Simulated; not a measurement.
# F6YK2Cs, a composed functional: a self-consistent calculation at fixed positions

Program: an electronic-structure code (development build), plane waves with its own PAW datasets. The cell is a known structure type with other elements put in, at an estimated volume. It was generated, and needn't be a real material.

## Input

Lengths are in Å, energies in eV and positions fractional. Keys for the starting density, mixing and convergence are left out.

```yaml
crystal:
  lattice:
    - [0.0, 4.56323, 4.56323]
    - [4.56323, 0.0, 4.56323]
    - [4.56323, 4.56323, 0.0]
  atoms:
    - { symbol: F, position: [0.75, 0.25, 0.25] }
    - { symbol: F, position: [0.25, 0.75, 0.25] }
    - { symbol: F, position: [0.25, 0.75, 0.75] }
    - { symbol: F, position: [0.75, 0.25, 0.75] }
    - { symbol: F, position: [0.25, 0.25, 0.75] }
    - { symbol: F, position: [0.75, 0.75, 0.25] }
    - { symbol: "Y", position: [0.0, 0.0, 0.0] }
    - { symbol: K, position: [0.25, 0.25, 0.25] }
    - { symbol: K, position: [0.75, 0.75, 0.75] }
    - { symbol: Cs, position: [0.5, 0.5, 0.5] }
kpoints:
  mp_grid: { grid: [2, 2, 2], shift: [0, 0, 0] }
magnetization:
  spin_polarized: false
scf:
  occupations: { method: fermi_dirac, width: 0.071 }
hamiltonian:
  pseudopotentials: { kind: paw }
  xc: { exchange: pbe, correlation: pbe, exx: { coeff: 0.142 } }
basis:
  ecutwfc: 420
```

## Result

The hybrid ran on the mesh above. Its free energy and density were then corrected to a 4×4×4 mesh, by adding the change that a PBE run showed between the two meshes.

- Free energy: -17459.8717 eV per cell, -1745.9872 eV per atom (its zero depends on the PAW datasets)
- Valence electrons: 80
- k-points at the start of the run: 3
- Spin: not polarised

Electrons near each atom are the smooth valence density's integral over a sphere (radii in Å: F 0.96, Y 1.40, K 1.40, Cs 1.40). The spheres may overlap, only waves up to 11 Å⁻¹ are summed, and the values aren't ionic charges.

| Atom | Electrons |
|---|---|
| F 1 | 6.75 |
| F 2 | 6.75 |
| F 3 | 6.75 |
| F 4 | 6.75 |
| F 5 | 6.75 |
| F 6 | 6.75 |
| Y 7 | 8.81 |
| K 8 | 7.78 |
| K 9 | 7.78 |
| Cs 10 | 7.16 |

Long-wave Fourier components of the smooth valence density, as its integral over the cell times exp(-iG·r), in electrons:

| h k l | d, Å | Re | Im |
|---|---|---|---|
| 0 0 1 | 5.269 | 1.76 | 0.00 |
| 0 1 0 | 5.269 | 1.76 | 0.00 |
| 1 0 0 | 5.269 | 1.76 | 0.00 |
| 1 1 1 | 5.269 | 1.76 | 0.00 |
| 0 1 1 | 4.563 | 12.7 | 0.00 |
| 1 0 1 | 4.563 | 12.7 | 0.00 |
| 1 1 0 | 4.563 | 12.7 | 0.00 |
| 0 1 -1 | 3.227 | 8.38 | 0.00 |
| 1 0 -1 | 3.227 | 8.38 | 0.00 |
| 1 1 2 | 3.227 | 8.38 | 0.00 |
| 1 -1 0 | 3.227 | 8.38 | 0.00 |
| 1 2 1 | 3.227 | 8.38 | 0.00 |
| 2 1 1 | 3.227 | 8.38 | 0.00 |
| 0 1 2 | 2.752 | 2.23 | 0.00 |

This state isn't known to be the ground state.
